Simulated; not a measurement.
# LiF2, a composed functional: a self-consistent calculation at fixed positions

Program: an electronic-structure code (development build), plane waves with its own PAW datasets. The cell is a known structure type with other elements put in, at an estimated volume. It was generated, and needn't be a real material.

## Input

Lengths are in Å, energies in eV and positions fractional. Keys for the starting density, mixing and convergence are left out.

```yaml
crystal:
  lattice:
    - [0.0, 2.561805, 2.561805]
    - [2.561805, 0.0, 2.561805]
    - [2.561805, 2.561805, 0.0]
  atoms:
    - { symbol: Li, position: [0.0, 0.0, 0.0] }
    - { symbol: F, position: [0.25, 0.25, 0.25] }
    - { symbol: F, position: [0.75, 0.75, 0.75] }
kpoints:
  mp_grid: { grid: [6, 6, 6], shift: [0.0, 0.0, 0.0] }
magnetization:
  spin_polarized: false
scf:
  occupations: { method: methfessel_paxton, width: 0.1302 }
  lower_state_search: "off"
hamiltonian:
  pseudopotentials: { kind: paw }
  xc: { exchange: rpbe, correlation: vwn5 }
basis:
  ecutwfc: 420
```

## Result

- Free energy: -1847.6440 eV per cell, -615.8813 eV per atom (its zero depends on the PAW datasets)
- Energy extrapolated to zero smearing: -1847.6427 eV per cell
- Valence electrons: 17
- k-points at the start of the run: 16
- Spin: not polarised

Electrons near each atom are the smooth valence density's integral over a sphere (radii in Å: Li 1.40, F 0.96). The spheres may overlap, only waves up to 11 Å⁻¹ are summed, and the values aren't ionic charges.

| Atom | Electrons |
|---|---|
| Li 1 | 2.75 |
| F 2 | 6.53 |
| F 3 | 6.53 |

Long-wave Fourier components of the smooth valence density, as its integral over the cell times exp(-iG·r), in electrons:

| h k l | d, Å | Re | Im |
|---|---|---|---|
| 0 1 0 | 2.958 | 1.81 | 0.00 |
| 1 0 0 | 2.958 | 1.81 | 0.00 |
| 1 1 1 | 2.958 | 1.81 | 0.00 |
| 0 0 1 | 2.958 | 1.81 | 0.00 |
| 0 1 1 | 2.562 | -8.16 | 0.00 |
| 1 0 1 | 2.562 | -8.16 | 0.00 |
| 1 1 0 | 2.562 | -8.16 | 0.00 |
| 0 1 -1 | 1.812 | 8.43 | 0.00 |
| 1 0 -1 | 1.812 | 8.43 | 0.00 |
| 1 1 2 | 1.812 | 8.43 | 0.00 |
| 1 2 1 | 1.812 | 8.43 | 0.00 |
| 1 -1 0 | 1.812 | 8.43 | 0.00 |
| 2 1 1 | 1.812 | 8.43 | 0.00 |
| 0 1 2 | 1.545 | 1.26 | 0.00 |

This state isn't known to be the ground state.
